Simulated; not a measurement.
# O6Rb2Y3B2, a composed functional: a self-consistent calculation at fixed positions

Program: an electronic-structure code (development build), plane waves with its own PAW datasets. The cell is a crystal's, with a point defect. It was generated, and needn't be a real material.

## Input

Lengths are in Å, energies in eV and positions fractional. Keys for the starting density, mixing and convergence are left out.

```yaml
crystal:
  lattice:
    - [6.277441, 0.064563, 0.063171]
    - [0.059795, 5.711126, -0.025397]
    - [0.057155, -0.024811, 5.760834]
  atoms:
    - { symbol: O, position: [0.24822, 0.956922, 0.655464] }
    - { symbol: O, position: [0.24943, 0.541155, 0.652392] }
    - { symbol: O, position: [0.749233, 0.0383, 0.350354] }
    - { symbol: O, position: [0.749776, 0.452212, 0.343518] }
    - { symbol: Rb, position: [0.74705, 0.74644, 0.889711] }
    - { symbol: Rb, position: [0.253238, 0.252738, 0.11601] }
    - { symbol: O, position: [0.246058, 0.754295, 0.033309] }
    - { symbol: O, position: [0.749684, 0.248064, 0.959278] }
    - { symbol: "Y", position: [0.484738, 0.744356, 0.363325] }
    - { symbol: "Y", position: [0.976369, 0.260504, 0.640547] }
    - { symbol: "Y", position: [0.517454, 0.246168, 0.641194] }
    - { symbol: B, position: [0.253957, 0.758715, 0.790615] }
    - { symbol: B, position: [0.742749, 0.24356, 0.214437] }
kpoints:
  mp_grid: { grid: [3, 3, 3], shift: [0.0, 0.5, 0.5] }
magnetization:
  spin_polarized: false
scf:
  occupations: { method: gaussian, width: 0.0246 }
  lower_state_search: "off"
hamiltonian:
  pseudopotentials: { kind: paw }
  xc: { exchange: pbe, correlation: pbe }
total_charge: -1
basis:
  ecutwfc: 420
```

## Result

- Free energy: -21793.0617 eV per cell, -1676.3894 eV per atom (its zero depends on the PAW datasets)
- Energy extrapolated to zero smearing: -21793.0601 eV per cell
- Valence electrons: 94
- k-points at the start of the run: 14
- Spin: not polarised

Electrons near each atom are the smooth valence density's integral over a sphere (radii in Å: O 0.95, Rb 1.40, Y 1.40, B 1.15). The spheres may overlap, only waves up to 11 Å⁻¹ are summed, and the values aren't ionic charges.

| Atom | Electrons |
|---|---|
| O 1 | 5.87 |
| O 2 | 5.81 |
| O 3 | 5.82 |
| O 4 | 5.85 |
| Rb 5 | 7.59 |
| Rb 6 | 7.61 |
| O 7 | 5.81 |
| O 8 | 5.81 |
| Y 9 | 9.07 |
| Y 10 | 9.17 |
| Y 11 | 9.29 |
| B 12 | 4.96 |
| B 13 | 4.82 |

Long-wave Fourier components of the smooth valence density, as its integral over the cell times exp(-iG·r), in electrons:

| h k l | d, Å | Re | Im |
|---|---|---|---|
| 1 0 0 | 6.276 | -9.38 | 1.41 |
| 0 0 1 | 5.760 | -6.91 | 6.98 |
| 0 1 0 | 5.710 | -0.45 | -8.75 |
| 1 0 1 | 4.287 | 13.6 | 4.64 |
| 1 1 0 | 4.268 | 10.2 | -6.99 |
| 1 0 -1 | 4.202 | -3.97 | -6.20 |
| 1 -1 0 | 4.180 | -11.0 | 6.71 |
| 0 1 -1 | 4.074 | -3.01 | 4.73 |
| 0 1 1 | 4.037 | 3.59 | 4.72 |
| 1 1 1 | 3.441 | -5.24 | 4.26 |
| 1 1 -1 | 3.418 | 2.75 | 3.09 |
| 1 -1 1 | 3.416 | 6.09 | -6.03 |
| 1 -1 -1 | 3.351 | -2.94 | -2.67 |
| 2 0 0 | 3.138 | -22.6 | 0.99 |

This state isn't known to be the ground state.
